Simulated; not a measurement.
# Pr2Cl2O4H4, r2SCAN: a self-consistent calculation at fixed positions

Program: an electronic-structure code (development build), plane waves with its own PAW datasets. The cell is a known structure type with other elements put in, then strained and with its atoms displaced. It was generated, and needn't be a real material.

## Input

Lengths are in Å, energies in eV and positions fractional. Keys for the starting density, mixing and convergence are left out.

```yaml
crystal:
  lattice:
    - [6.209493, 0.034845, 0.063135]
    - [0.021183, 3.84568, 0.062968]
    - [-2.368843, 0.091661, 6.220408]
  atoms:
    - { symbol: Pr, position: [0.302749, 0.249055, 0.128035] }
    - { symbol: Pr, position: [0.691949, 0.737692, 0.870098] }
    - { symbol: Cl, position: [0.240111, 0.74858, 0.430909] }
    - { symbol: Cl, position: [0.759423, 0.249207, 0.569498] }
    - { symbol: O, position: [0.099023, 0.751438, 0.914863] }
    - { symbol: O, position: [0.900727, 0.247886, 0.086359] }
    - { symbol: H, position: [0.106555, 0.749144, 0.772104] }
    - { symbol: H, position: [0.887235, 0.252298, 0.221827] }
    - { symbol: O, position: [0.567393, 0.755361, 0.160593] }
    - { symbol: O, position: [0.441949, 0.239747, 0.847206] }
    - { symbol: H, position: [0.691895, 0.747936, 0.298192] }
    - { symbol: H, position: [0.304807, 0.246901, 0.69635] }
kpoints:
  mp_grid: { grid: [3, 5, 3], shift: [0.5, 0.5, 0.5] }
magnetization:
  spin_polarized: false
scf:
  occupations: { method: fermi_dirac, width: 0.0365 }
  lower_state_search: standard
hamiltonian:
  pseudopotentials: { kind: paw }
  xc: r2scan
basis:
  ecutwfc: 500
```

## Result

- Free energy: -18415.3888 eV per cell, -1534.6157 eV per atom (its zero depends on the PAW datasets)
- Energy extrapolated to zero smearing: -18415.3077 eV per cell
- Valence electrons: 68
- k-points at the start of the run: 23
- Spin: not polarised

Electrons near each atom are the smooth valence density's integral over a sphere (radii in Å: Pr 1.40, Cl 1.28, O 0.95, H 0.66). The spheres may overlap, only waves up to 11 Å⁻¹ are summed, and the values aren't ionic charges.

| Atom | Electrons |
|---|---|
| Pr 1 | 10.38 |
| Pr 2 | 10.39 |
| Cl 3 | 6.28 |
| Cl 4 | 6.28 |
| O 5 | 5.90 |
| O 6 | 5.94 |
| H 7 | 1.05 |
| H 8 | 1.14 |
| O 9 | 5.92 |
| O 10 | 5.84 |
| H 11 | 1.04 |
| H 12 | 0.82 |

Long-wave Fourier components of the smooth valence density, as its integral over the cell times exp(-iG·r), in electrons:

| h k l | d, Å | Re | Im |
|---|---|---|---|
| 0 0 1 | 6.242 | 19.1 | -0.11 |
| 1 0 0 | 5.824 | -6.63 | 0.24 |
| 1 0 -1 | 5.265 | 5.83 | 0.17 |
| 0 1 0 | 3.844 | 0.06 | 0.00 |
| 1 0 1 | 3.671 | -7.11 | -0.15 |
| 0 1 1 | 3.322 | -2.74 | -0.48 |
| 1 0 -2 | 3.262 | 4.85 | 0.01 |
| 1 1 0 | 3.241 | -2.39 | -0.57 |
| 0 1 -1 | 3.226 | 2.69 | -0.02 |
| 1 -1 0 | 3.176 | 1.93 | -0.38 |
| 0 0 2 | 3.121 | 3.23 | 0.04 |
| 1 -1 -1 | 3.116 | 1.64 | -0.22 |
| 1 1 -1 | 3.093 | -2.59 | -0.54 |
| 2 0 -1 | 3.080 | 2.41 | -0.61 |

This state isn't known to be the ground state.
